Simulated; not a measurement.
# Sr2PdO3, r2SCAN: a self-consistent calculation at fixed positions

Program: an electronic-structure code (development build), plane waves with its own PAW datasets. The cell is strained, with displaced atoms. It was generated, and needn't be a real material. It carries a charge of -2 e.

## Input

Lengths are in Å, energies in eV and positions fractional. Keys for the starting density, mixing and convergence are left out.

```yaml
crystal:
  lattice:
    - [-0.010301, 3.610447, 0.082394]
    - [3.910954, -0.011539, -0.034626]
    - [2.006321, 1.650196, -6.360093]
  atoms:
    - { symbol: Sr, position: [0.355434, 0.356277, 0.281374] }
    - { symbol: Sr, position: [0.632899, 0.625774, 0.709161] }
    - { symbol: Pd, position: [0.0057, 0.987431, 0.996844] }
    - { symbol: O, position: [0.998703, 0.491512, 0.006057] }
    - { symbol: O, position: [0.137764, 0.159341, 0.686769] }
    - { symbol: O, position: [0.844896, 0.85297, 0.324817] }
kpoints:
  mp_grid: { grid: [5, 5, 3], shift: [0.0, 0.0, 0.0] }
magnetization:
  spin_polarized: false
scf:
  occupations: { method: gaussian, width: 0.042 }
  lower_state_search: "off"
hamiltonian:
  pseudopotentials: { kind: paw }
  xc: r2scan
total_charge: -2
basis:
  ecutwfc: 500
```

## Result

- Free energy: -15780.8920 eV per cell, -2630.1487 eV per atom (its zero depends on the PAW datasets)
- Energy extrapolated to zero smearing: -15780.8901 eV per cell
- Valence electrons: 58
- k-points at the start of the run: 38
- Spin: not polarised

Electrons near each atom are the smooth valence density's integral over a sphere (radii in Å: Sr 1.40, Pd 1.40, O 0.95). The spheres may overlap, only waves up to 11 Å⁻¹ are summed, and the values aren't ionic charges.

| Atom | Electrons |
|---|---|
| Sr 1 | 8.32 |
| Sr 2 | 8.31 |
| Pd 3 | 18.21 |
| O 4 | 5.90 |
| O 5 | 5.76 |
| O 6 | 5.74 |

Long-wave Fourier components of the smooth valence density, as the integral over the cell of the density times exp(-iG·r), in electrons:

| h k l | d, Å | Re | Im |
|---|---|---|---|
| 0 0 1 | 6.378 | 13.6 | 0.16 |
| 0 1 1 | 3.757 | 6.84 | 0.27 |
| 0 1 0 | 3.721 | 6.59 | 0.14 |
| 1 0 0 | 3.514 | 16.7 | -0.37 |
| 1 0 1 | 3.430 | 15.7 | -0.71 |
| 0 0 2 | 3.189 | 2.04 | 0.03 |
| 0 1 2 | 2.904 | 6.34 | 3.42 |
| 0 1 -1 | 2.854 | 5.91 | 0.51 |
| 1 0 -1 | 2.816 | 14.5 | -1.13 |
| 1 0 2 | 2.690 | 13.7 | 0.60 |
| 1 -1 0 | 2.658 | 22.5 | -0.38 |
| 1 1 1 | 2.645 | 22.3 | 1.33 |
| 1 -1 -1 | 2.495 | 0.89 | -1.60 |
| 1 1 0 | 2.462 | 2.25 | 0.04 |

This state isn't known to be the ground state.
